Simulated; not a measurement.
# In8Tb2, PBE: a self-consistent calculation at fixed positions

Program: an electronic-structure code (development build), plane waves with its own PAW datasets. The cell is a known structure type with other elements put in, at an estimated volume. It was generated, and needn't be a real material.

## Input

Lengths are in Å, energies in eV and positions fractional. Keys for the starting density, mixing and convergence are left out.

```yaml
crystal:
  lattice:
    - [0.0, 5.06455386, 0.0]
    - [5.92370947, -2.53227693, 0.0]
    - [-1.85106013, 2.53227693, -8.91186637]
  atoms:
    - { symbol: In, position: [0.1536, 0.9606, 0.6534] }
    - { symbol: In, position: [0.8464, 0.0394, 0.3466] }
    - { symbol: In, position: [0.4227, 0.2696, 0.4242] }
    - { symbol: In, position: [0.5773, 0.7304, 0.5758] }
    - { symbol: In, position: [0.4382, 0.773, 0.8966] }
    - { symbol: In, position: [0.5618, 0.227, 0.1034] }
    - { symbol: Tb, position: [0.1651, 0.6234, 0.2932] }
    - { symbol: Tb, position: [0.8349, 0.3766, 0.7068] }
    - { symbol: In, position: [0.1546, 0.2579, 0.9487] }
    - { symbol: In, position: [0.8454, 0.7421, 0.0513] }
kpoints:
  mp_grid: { grid: [4, 3, 2], shift: [0.5, 0.5, 0.0] }
magnetization:
  spin_polarized: true
scf:
  occupations: { method: fermi_dirac }
hamiltonian:
  pseudopotentials: { kind: paw }
  xc: pbe
basis:
  ecutwfc: 420
```

## Result

- Free energy: -64672.2954 eV per cell, -6467.2295 eV per atom (its zero depends on the PAW datasets)
- Energy extrapolated to zero smearing: -64672.0379 eV per cell
- Valence electrons: 142
- k-points at the start of the run: 12 (the crystal's symmetry wasn't imposed)
- Spin: collinear
- Total spin moment of the cell: about 0.0 μB

Electrons near each atom are the smooth valence density's integral over a sphere (radii in Å: In 1.40, Tb 1.40). The spheres may overlap, only waves up to 11 Å⁻¹ are summed, and the values aren't ionic charges. The spin moments are the program's own, from other spheres that don't overlap.

| Atom | Electrons | Spin moment, μB |
|---|---|---|
| In 1 | 11.51 | 0.00 |
| In 2 | 11.51 | 0.00 |
| In 3 | 11.56 | 0.00 |
| In 4 | 11.56 | 0.00 |
| In 5 | 11.49 | 0.00 |
| In 6 | 11.49 | 0.00 |
| Tb 7 | 16.67 | 5.66 |
| Tb 8 | 16.67 | -5.66 |
| In 9 | 11.49 | 0.00 |
| In 10 | 11.49 | 0.00 |

Long-wave Fourier components of the smooth valence density, as its integral over the cell times exp(-iG·r), in electrons:

| h k l | d, Å | Re | Im |
|---|---|---|---|
| 0 0 1 | 8.912 | -2.57 | 0.00 |
| 0 1 0 | 5.800 | -2.31 | 0.00 |
| 0 1 -1 | 5.388 | -3.10 | 0.00 |
| 1 0 0 | 4.583 | 1.47 | 0.00 |
| 1 -1 1 | 4.583 | 1.45 | 0.00 |
| 0 1 1 | 4.464 | -0.80 | 0.00 |
| 0 0 2 | 4.456 | 0.71 | 0.00 |
| 1 0 1 | 4.405 | -4.17 | 0.00 |
| 1 -1 0 | 4.405 | -4.15 | 0.00 |
| 0 1 -2 | 3.942 | 6.46 | 0.00 |
| 1 0 -1 | 3.811 | 6.13 | 0.00 |
| 1 -1 2 | 3.811 | 6.10 | 0.00 |
| 1 0 2 | 3.521 | -0.45 | 0.00 |
| 1 -1 -1 | 3.521 | -0.44 | 0.00 |

This state isn't known to be the ground state. An open f shell has many self-consistent states, and a run often ends in a higher one.
